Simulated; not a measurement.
# Cu4C4O12, PBE +U: a self-consistent calculation at fixed positions

Program: an electronic-structure code (development build), plane waves with its own PAW datasets. The cell is a known structure type with other elements put in, at an estimated volume. It was generated, and needn't be a real material. It carries a charge of -1 e.

## Input

Lengths are in Å, energies in eV and positions fractional. Keys for the starting density, mixing and convergence are left out.

```yaml
crystal:
  lattice:
    - [2.37029324, 4.10547025, 0.0]
    - [7.11088171, -4.10547025, 0.0]
    - [0.0, -2.73697652, 5.17859266]
  atoms:
    - { symbol: Cu, position: [0.0, 0.0, 0.0] }
    - { symbol: Cu, position: [0.5, 0.5, 0.0] }
    - { symbol: Cu, position: [0.25, 0.25, 0.5] }
    - { symbol: Cu, position: [0.75, 0.75, 0.5] }
    - { symbol: C, position: [0.375, 0.875, 0.75] }
    - { symbol: C, position: [0.875, 0.375, 0.75] }
    - { symbol: C, position: [0.125, 0.625, 0.25] }
    - { symbol: C, position: [0.625, 0.125, 0.25] }
    - { symbol: O, position: [0.00975, 0.50975, 0.75] }
    - { symbol: O, position: [0.50975, 0.00975, 0.75] }
    - { symbol: O, position: [0.00975, 0.24025, 0.75] }
    - { symbol: O, position: [0.50975, 0.74025, 0.75] }
    - { symbol: O, position: [0.1055, 0.875, 0.75] }
    - { symbol: O, position: [0.6055, 0.375, 0.75] }
    - { symbol: O, position: [0.49025, 0.99025, 0.25] }
    - { symbol: O, position: [0.99025, 0.49025, 0.25] }
    - { symbol: O, position: [0.49025, 0.25975, 0.25] }
    - { symbol: O, position: [0.99025, 0.75975, 0.25] }
    - { symbol: O, position: [0.3945, 0.625, 0.25] }
    - { symbol: O, position: [0.8945, 0.125, 0.25] }
kpoints:
  mp_grid: { grid: [4, 3, 4], shift: [0.0, 0.0, 0.0] }
magnetization:
  spin_polarized: true
scf:
  occupations: { method: fermi_dirac, width: 0.0478 }
hamiltonian:
  pseudopotentials: { kind: paw }
  xc: pbe
  hubbard:
    projectors: all-electron-ortho-atomic
    sites: [{ species: Cu, l: d, u_eff: 2.86 }]
total_charge: -1
basis:
  ecutwfc: 420
```

## Result

- Free energy: -34294.1226 eV per cell, -1714.7061 eV per atom (its zero depends on the PAW datasets)
- Energy extrapolated to zero smearing: -34294.0960 eV per cell
- Valence electrons: 165
- k-points at the start of the run: 26 (the crystal's symmetry wasn't imposed)
- Spin: collinear
- Total spin moment of the cell: about 3.0 μB

Electrons near each atom are the smooth valence density's integral over a sphere (radii in Å: Cu 1.40, C 1.06, O 0.95). The spheres may overlap, only waves up to 11 Å⁻¹ are summed, and the values aren't ionic charges. The spin moments are the program's own, from other spheres that don't overlap.

| Atom | Electrons | Spin moment, μB |
|---|---|---|
| Cu 1 | 18.38 | 0.46 |
| Cu 2 | 18.38 | 0.46 |
| Cu 3 | 18.38 | 0.46 |
| Cu 4 | 18.38 | 0.46 |
| C 5 | 6.09 | 0.00 |
| C 6 | 6.09 | 0.00 |
| C 7 | 6.09 | 0.00 |
| C 8 | 6.09 | 0.00 |
| O 9 | 5.96 | 0.07 |
| O 10 | 5.96 | 0.07 |
| O 11 | 5.96 | 0.07 |
| O 12 | 5.96 | 0.07 |
| O 13 | 5.96 | 0.06 |
| O 14 | 5.96 | 0.06 |
| O 15 | 5.96 | 0.07 |
| O 16 | 5.96 | 0.07 |
| O 17 | 5.96 | 0.07 |
| O 18 | 5.96 | 0.07 |
| O 19 | 5.96 | 0.06 |
| O 20 | 5.96 | 0.06 |

Long-wave Fourier components of the smooth valence density, as the integral over the cell of the density times exp(-iG·r), in electrons:

| h k l | d, Å | Re | Im |
|---|---|---|---|
| 1 -1 0 | 3.630 | 37.9 | 0.00 |
| 0 2 1 | 3.630 | 37.8 | 0.00 |
| 1 1 -1 | 3.630 | 37.9 | 0.00 |
| 0 2 -1 | 2.821 | 76.8 | 0.00 |
| 1 1 1 | 2.821 | 76.7 | 0.00 |
| 1 -1 -2 | 2.821 | 76.7 | 0.00 |
| 0 0 2 | 2.589 | -0.86 | 0.00 |
| 1 -1 1 | 2.478 | -0.04 | 0.00 |
| 1 1 -2 | 2.478 | 0.04 | 0.00 |
| 1 -3 -1 | 2.370 | 39.4 | 0.00 |
| 2 0 -1 | 2.370 | 39.2 | 0.00 |
| 1 3 0 | 2.370 | 39.4 | 0.00 |
| 1 -3 0 | 2.155 | -29.7 | 0.00 |
| 2 0 0 | 2.155 | 29.6 | 0.00 |

This state isn't known to be the ground state.
